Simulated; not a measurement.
# MnSb2Se4, r2SCAN: a self-consistent calculation at fixed positions

Program: an electronic-structure code (development build), plane waves with its own PAW datasets. The cell is a known structure type with other elements put in, at an estimated volume. It was generated, and needn't be a real material.

## Input

Lengths are in Å, energies in eV and positions fractional. Keys for the starting density, mixing and convergence are left out.

```yaml
crystal:
  lattice:
    - [2.006041, 3.47456, 0.0]
    - [-2.006041, 3.47456, 0.0]
    - [0.0, -2.316374, 12.624739]
  atoms:
    - { symbol: Mn, position: [0.0, 0.0, 0.0] }
    - { symbol: Sb, position: [0.4249, 0.4249, 0.2747] }
    - { symbol: Sb, position: [0.5751, 0.5751, 0.7253] }
    - { symbol: Se, position: [0.1333, 0.1333, 0.3999] }
    - { symbol: Se, position: [0.8667, 0.8667, 0.6001] }
    - { symbol: Se, position: [0.2944, 0.2944, 0.8832] }
    - { symbol: Se, position: [0.7056, 0.7056, 0.1168] }
kpoints:
  mp_grid: { grid: [5, 5, 2], shift: [0.0, 0.0, 0.5] }
magnetization:
  spin_polarized: false
scf:
  occupations: { method: fermi_dirac, width: 0.0112 }
  lower_state_search: "off"
hamiltonian:
  pseudopotentials: { kind: paw }
  xc: r2scan
basis:
  ecutwfc: 500
```

## Result

- Free energy: -38814.1073 eV per cell, -5544.8725 eV per atom (its zero depends on the PAW datasets)
- Energy extrapolated to zero smearing: -38814.1032 eV per cell
- Valence electrons: 109
- k-points at the start of the run: 15
- Spin: not polarised

Electrons near each atom are the smooth valence density's integral over a sphere (radii in Å: Mn 1.40, Sb 1.40, Se 1.40). The spheres may overlap, only waves up to 11 Å⁻¹ are summed, and the values aren't ionic charges.

| Atom | Electrons |
|---|---|
| Mn 1 | 13.97 |
| Sb 2 | 12.83 |
| Sb 3 | 12.83 |
| Se 4 | 14.91 |
| Se 5 | 14.91 |
| Se 6 | 14.98 |
| Se 7 | 14.98 |

Long-wave Fourier components of the smooth valence density, as its integral over the cell times exp(-iG·r), in electrons:

| h k l | d, Å | Re | Im |
|---|---|---|---|
| 0 0 1 | 12.625 | 8.15 | 0.00 |
| 0 0 2 | 6.312 | 1.02 | 0.00 |
| 0 0 3 | 4.208 | 14.7 | 0.00 |
| 0 1 0 | 3.460 | 3.14 | 0.00 |
| 1 1 -1 | 3.460 | 3.16 | 0.00 |
| 1 0 0 | 3.460 | 3.14 | 0.00 |
| 0 1 -1 | 3.417 | 0.11 | 0.00 |
| 1 0 -1 | 3.417 | 0.11 | 0.00 |
| 1 1 0 | 3.417 | 0.13 | 0.00 |
| 1 1 -2 | 3.262 | -7.32 | 0.00 |
| 0 1 1 | 3.262 | -7.33 | 0.00 |
| 1 0 1 | 3.262 | -7.33 | 0.00 |
| 0 1 -2 | 3.158 | -9.75 | 0.00 |
| 1 1 1 | 3.158 | -9.72 | 0.00 |

This state isn't known to be the ground state.
